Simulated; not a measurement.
# Mn2O6NaOs, a composed functional: a self-consistent calculation at fixed positions

Program: an electronic-structure code (development build), plane waves with its own PAW datasets. The cell is a known structure type with other elements put in, at an estimated volume. It was generated, and needn't be a real material.

## Input

Lengths are in Å, energies in eV and positions fractional. Keys for the starting density, mixing and convergence are left out.

```yaml
crystal:
  lattice:
    - [0.0, 3.679384, 3.679384]
    - [3.679384, 0.0, 3.679384]
    - [3.679384, 3.679384, 0.0]
  atoms:
    - { symbol: Mn, position: [0.25, 0.25, 0.25] }
    - { symbol: Mn, position: [0.75, 0.75, 0.75] }
    - { symbol: O, position: [0.7744, 0.2256, 0.2256] }
    - { symbol: O, position: [0.2256, 0.7744, 0.2256] }
    - { symbol: O, position: [0.2256, 0.7744, 0.7744] }
    - { symbol: O, position: [0.7744, 0.2256, 0.7744] }
    - { symbol: O, position: [0.2256, 0.2256, 0.7744] }
    - { symbol: O, position: [0.7744, 0.7744, 0.2256] }
    - { symbol: Na, position: [0.5, 0.5, 0.5] }
    - { symbol: Os, position: [0.0, 0.0, 0.0] }
kpoints:
  mp_grid: { grid: [4, 4, 4], shift: [0.0, 0.0, 0.0] }
magnetization:
  spin_polarized: false
scf:
  occupations: { method: fermi_dirac }
  lower_state_search: "off"
hamiltonian:
  pseudopotentials: { kind: paw }
  xc: { exchange: r2scan, correlation: pbe }
basis:
  ecutwfc: 500
```

## Result

- Free energy: -24081.9664 eV per cell, -2408.1966 eV per atom (its zero depends on the PAW datasets)
- Energy extrapolated to zero smearing: -24081.7553 eV per cell
- Valence electrons: 91
- k-points at the start of the run: 8
- Spin: not polarised

Electrons near each atom are the smooth valence density's integral over a sphere (radii in Å: Mn 1.40, O 0.95, Na 1.40, Os 1.40). The spheres may overlap, only waves up to 11 Å⁻¹ are summed, and the values aren't ionic charges.

| Atom | Electrons |
|---|---|
| Mn 1 | 13.66 |
| Mn 2 | 13.66 |
| O 3 | 6.04 |
| O 4 | 6.04 |
| O 5 | 6.04 |
| O 6 | 6.04 |
| O 7 | 6.04 |
| O 8 | 6.04 |
| Na 9 | 9.63 |
| Os 10 | 20.08 |

Long-wave Fourier components of the smooth valence density, as its integral over the cell times exp(-iG·r), in electrons:

| h k l | d, Å | Re | Im |
|---|---|---|---|
| 0 0 1 | 4.249 | 8.55 | 0.00 |
| 0 1 0 | 4.249 | 8.55 | 0.00 |
| 1 0 0 | 4.249 | 8.55 | 0.00 |
| 1 1 1 | 4.249 | 8.55 | 0.00 |
| 0 1 1 | 3.679 | 5.33 | 0.00 |
| 1 0 1 | 3.679 | 5.33 | 0.00 |
| 1 1 0 | 3.679 | 5.33 | 0.00 |
| 0 1 -1 | 2.602 | 25.3 | 0.00 |
| 1 0 -1 | 2.602 | 25.3 | 0.00 |
| 1 1 2 | 2.602 | 25.3 | 0.00 |
| 1 2 1 | 2.602 | 25.3 | 0.00 |
| 1 -1 0 | 2.602 | 25.3 | 0.00 |
| 2 1 1 | 2.602 | 25.3 | 0.00 |
| 0 1 2 | 2.219 | -0.64 | 0.00 |

This state isn't known to be the ground state.
